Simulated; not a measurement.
# La4Sb4Pd4, PBE: a self-consistent calculation at fixed positions

Program: an electronic-structure code (development build), plane waves with its own PAW datasets. The cell is a known structure type with other elements put in, at an estimated volume. It was generated, and needn't be a real material.

## Input

Lengths are in Å, energies in eV and positions fractional. Keys for the starting density, mixing and convergence are left out.

```yaml
crystal:
  lattice:
    - [2.24717, 3.892218, 0.0]
    - [-2.24718, 3.892218, 0.0]
    - [0.0, 0.0, 16.308749]
  atoms:
    - { symbol: La, position: [0.0, 0.0, 0.0] }
    - { symbol: La, position: [0.0, 0.0, 0.5] }
    - { symbol: Sb, position: [0.33333, 0.33334, 0.1128] }
    - { symbol: Sb, position: [0.66667, 0.66666, 0.6128] }
    - { symbol: Sb, position: [0.33333, 0.33334, 0.3872] }
    - { symbol: Sb, position: [0.66667, 0.66666, 0.8872] }
    - { symbol: Pd, position: [0.33333, 0.33334, 0.65742] }
    - { symbol: Pd, position: [0.66667, 0.66666, 0.15742] }
    - { symbol: Pd, position: [0.33333, 0.33334, 0.84258] }
    - { symbol: Pd, position: [0.66667, 0.66666, 0.34258] }
    - { symbol: La, position: [0.0, 0.0, 0.25] }
    - { symbol: La, position: [0.0, 0.0, 0.75] }
kpoints:
  mp_grid: { grid: [5, 5, 2], shift: [0.0, 0.0, 0.5] }
magnetization:
  spin_polarized: false
scf:
  occupations: { method: fermi_dirac, width: 0.0189 }
  lower_state_search: "off"
hamiltonian:
  pseudopotentials: { kind: paw }
  xc: pbe
basis:
  ecutwfc: 420
```

## Result

- Free energy: -78842.0413 eV per cell, -6570.1701 eV per atom (its zero depends on the PAW datasets)
- Energy extrapolated to zero smearing: -78842.0352 eV per cell
- Valence electrons: 176
- k-points at the start of the run: 5
- Spin: not polarised

Electrons near each atom are the smooth valence density's integral over a sphere (radii in Å: La 1.40, Sb 1.40, Pd 1.40). The spheres may overlap, only waves up to 11 Å⁻¹ are summed, and the values aren't ionic charges.

| Atom | Electrons |
|---|---|
| La 1 | 8.25 |
| La 2 | 8.25 |
| Sb 3 | 13.35 |
| Sb 4 | 13.35 |
| Sb 5 | 13.35 |
| Sb 6 | 13.35 |
| Pd 7 | 17.42 |
| Pd 8 | 17.42 |
| Pd 9 | 17.42 |
| Pd 10 | 17.42 |
| La 11 | 8.29 |
| La 12 | 8.29 |

Long-wave Fourier components of the smooth valence density, as its integral over the cell times exp(-iG·r), in electrons:

| h k l | d, Å | Re | Im |
|---|---|---|---|
| 0 0 2 | 8.154 | -18.4 | 0.00 |
| 0 0 4 | 4.077 | -56.3 | 0.00 |
| 0 1 0 | 3.892 | -26.1 | 0.00 |
| 1 0 0 | 3.892 | -26.1 | 0.00 |
| 1 1 0 | 3.892 | -26.1 | 0.00 |
| 0 1 1 | 3.786 | 15.6 | 0.00 |
| 0 1 -1 | 3.786 | -15.6 | 0.00 |
| 1 0 1 | 3.786 | 15.6 | 0.00 |
| 1 0 -1 | 3.786 | -15.6 | 0.00 |
| 1 1 1 | 3.786 | -15.6 | 0.00 |
| 1 1 -1 | 3.786 | 15.6 | 0.00 |
| 0 1 2 | 3.513 | 7.12 | 0.00 |
| 0 1 -2 | 3.513 | 7.12 | 0.00 |
| 1 0 2 | 3.513 | 7.12 | 0.00 |

This state isn't known to be the ground state.
